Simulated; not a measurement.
# Si4H4Sn2Zr6, r2SCAN: a self-consistent calculation at fixed positions

Program: an electronic-structure code (development build), plane waves with its own PAW datasets. The cell is a stack of two films. It was generated, and needn't be a real material.

## Input

Lengths are in Å, energies in eV and positions fractional. Keys for the starting density, mixing and convergence are left out.

```yaml
crystal:
  lattice:
    - [5.56376, -0.012982, 0.005228]
    - [0.014434, -6.123184, 0.018632]
    - [0.009624, -0.030851, 10.192943]
  atoms:
    - { symbol: Si, position: [0.979021, 0.680629, 0.105838] }
    - { symbol: Si, position: [0.977746, 0.172883, 0.307775] }
    - { symbol: Si, position: [0.832269, 0.358755, 0.099521] }
    - { symbol: Si, position: [0.825063, 0.856832, 0.289087] }
    - { symbol: H, position: [0.220843, 0.687512, 0.098067] }
    - { symbol: H, position: [0.250533, 0.195793, 0.299742] }
    - { symbol: H, position: [0.553468, 0.354713, 0.096373] }
    - { symbol: H, position: [0.582316, 0.848296, 0.306051] }
    - { symbol: Sn, position: [0.887378, 0.783377, 0.765957] }
    - { symbol: Sn, position: [0.397961, 0.282225, 0.499134] }
    - { symbol: Zr, position: [0.873009, 0.033183, 0.526372] }
    - { symbol: Zr, position: [0.661067, 0.285704, 0.771259] }
    - { symbol: Zr, position: [0.885146, 0.517518, 0.51664] }
    - { symbol: Zr, position: [0.144759, 0.275522, 0.775948] }
    - { symbol: Zr, position: [0.385587, 0.794573, 0.641183] }
    - { symbol: Zr, position: [0.397338, 0.784014, 0.894235] }
kpoints:
  mp_grid: { grid: [3, 3, 2], shift: [0.0, 0.5, 0.5] }
magnetization:
  spin_polarized: false
scf:
  occupations: { method: fermi_dirac }
  lower_state_search: "off"
hamiltonian:
  pseudopotentials: { kind: paw }
  xc: r2scan
basis:
  ecutwfc: 500
```

## Result

- Free energy: -39861.4039 eV per cell, -2491.3377 eV per atom (its zero depends on the PAW datasets)
- Energy extrapolated to zero smearing: -39861.1928 eV per cell
- Valence electrons: 120
- k-points at the start of the run: 9
- Spin: not polarised

Electrons near each atom are the smooth valence density's integral over a sphere (radii in Å: Si 1.40, H 0.66, Sn 1.40, Zr 1.40). The spheres may overlap, only waves up to 11 Å⁻¹ are summed, and the values aren't ionic charges.

| Atom | Electrons |
|---|---|
| Si 1 | 3.79 |
| Si 2 | 3.84 |
| Si 3 | 3.48 |
| Si 4 | 3.98 |
| H 5 | 0.81 |
| H 6 | 0.71 |
| H 7 | 0.67 |
| H 8 | 0.78 |
| Sn 9 | 12.41 |
| Sn 10 | 12.30 |
| Zr 11 | 10.23 |
| Zr 12 | 10.06 |
| Zr 13 | 9.93 |
| Zr 14 | 10.02 |
| Zr 15 | 10.05 |
| Zr 16 | 10.01 |

Long-wave Fourier components of the smooth valence density, as its integral over the cell times exp(-iG·r), in electrons:

| h k l | d, Å | Re | Im |
|---|---|---|---|
| 0 0 1 | 10.193 | -24.5 | 39.6 |
| 0 1 0 | 6.123 | 1.06 | -1.23 |
| 1 0 0 | 5.564 | 6.12 | 7.00 |
| 0 1 1 | 5.263 | -7.46 | 13.9 |
| 0 1 -1 | 5.235 | 3.56 | 11.3 |
| 0 0 2 | 5.096 | -3.28 | -0.09 |
| 1 0 1 | 4.887 | -0.88 | -7.60 |
| 1 0 -1 | 4.880 | -4.13 | -1.06 |
| 1 1 0 | 4.127 | -1.86 | 2.81 |
| 1 -1 0 | 4.108 | 2.03 | -2.42 |
| 0 1 2 | 3.929 | -1.93 | -2.90 |
| 0 1 -2 | 3.905 | -7.49 | -7.97 |
| 1 1 1 | 3.833 | 7.01 | -7.04 |
| 1 1 -1 | 3.818 | 2.93 | -9.58 |

This state isn't known to be the ground state.
